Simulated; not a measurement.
# ErTe, PBE: a self-consistent calculation at fixed positions

Program: an electronic-structure code (development build), plane waves with its own PAW datasets. The cell is a known structure type with other elements put in, then strained and with its atoms displaced. It was generated, and needn't be a real material.

## Input

Lengths are in Å, energies in eV and positions fractional. Keys for the starting density, mixing and convergence are left out.

```yaml
crystal:
  lattice:
    - [0.028347, 3.133538, 3.160992]
    - [3.211133, 0.059563, 3.129776]
    - [3.14113, 3.03232, 0.129566]
  atoms:
    - { symbol: Er, position: [0.943631, 0.026105, 0.00417] }
    - { symbol: Te, position: [0.467534, 0.532538, 0.486631] }
kpoints:
  mp_grid: { grid: [5, 5, 5], shift: [0.5, 0.5, 0.5] }
magnetization:
  spin_polarized: false
scf:
  occupations: { method: fermi_dirac }
  lower_state_search: "off"
hamiltonian:
  pseudopotentials: { kind: paw }
  xc: pbe
basis:
  ecutwfc: 420
```

## Result

- Free energy: -19069.1915 eV per cell, -9534.5957 eV per atom (its zero depends on the PAW datasets)
- Energy extrapolated to zero smearing: -19068.9129 eV per cell
- Valence electrons: 38
- k-points at the start of the run: 63
- Spin: not polarised

Electrons near each atom are the smooth valence density's integral over a sphere (radii in Å: Er 1.40, Te 1.40). The spheres may overlap, only waves up to 11 Å⁻¹ are summed, and the values aren't ionic charges.

| Atom | Electrons |
|---|---|
| Er 1 | 20.01 |
| Te 2 | 14.29 |

Long-wave Fourier components of the smooth valence density, as its integral over the cell times exp(-iG·r), in electrons:

| h k l | d, Å | Re | Im |
|---|---|---|---|
| 1 1 1 | 3.661 | 5.08 | 1.75 |
| 1 0 0 | 3.618 | 4.48 | 3.41 |
| 0 1 0 | 3.564 | 5.27 | -0.43 |
| 0 0 1 | 3.460 | 5.29 | -1.31 |
| 0 1 1 | 3.160 | 24.6 | -4.03 |
| 1 1 0 | 3.076 | 24.2 | 2.79 |
| 1 0 1 | 3.050 | 23.1 | 7.46 |
| 1 2 1 | 2.241 | 18.5 | -0.83 |
| 2 1 1 | 2.225 | 16.6 | 7.66 |
| 1 -1 0 | 2.211 | 16.2 | 8.38 |
| 1 1 2 | 2.179 | 17.8 | 2.66 |
| 1 0 -1 | 2.170 | 17.1 | 4.98 |
| 0 1 -1 | 2.111 | 17.0 | -3.32 |
| 1 2 2 | 1.914 | 4.25 | -0.04 |

This state isn't known to be the ground state.
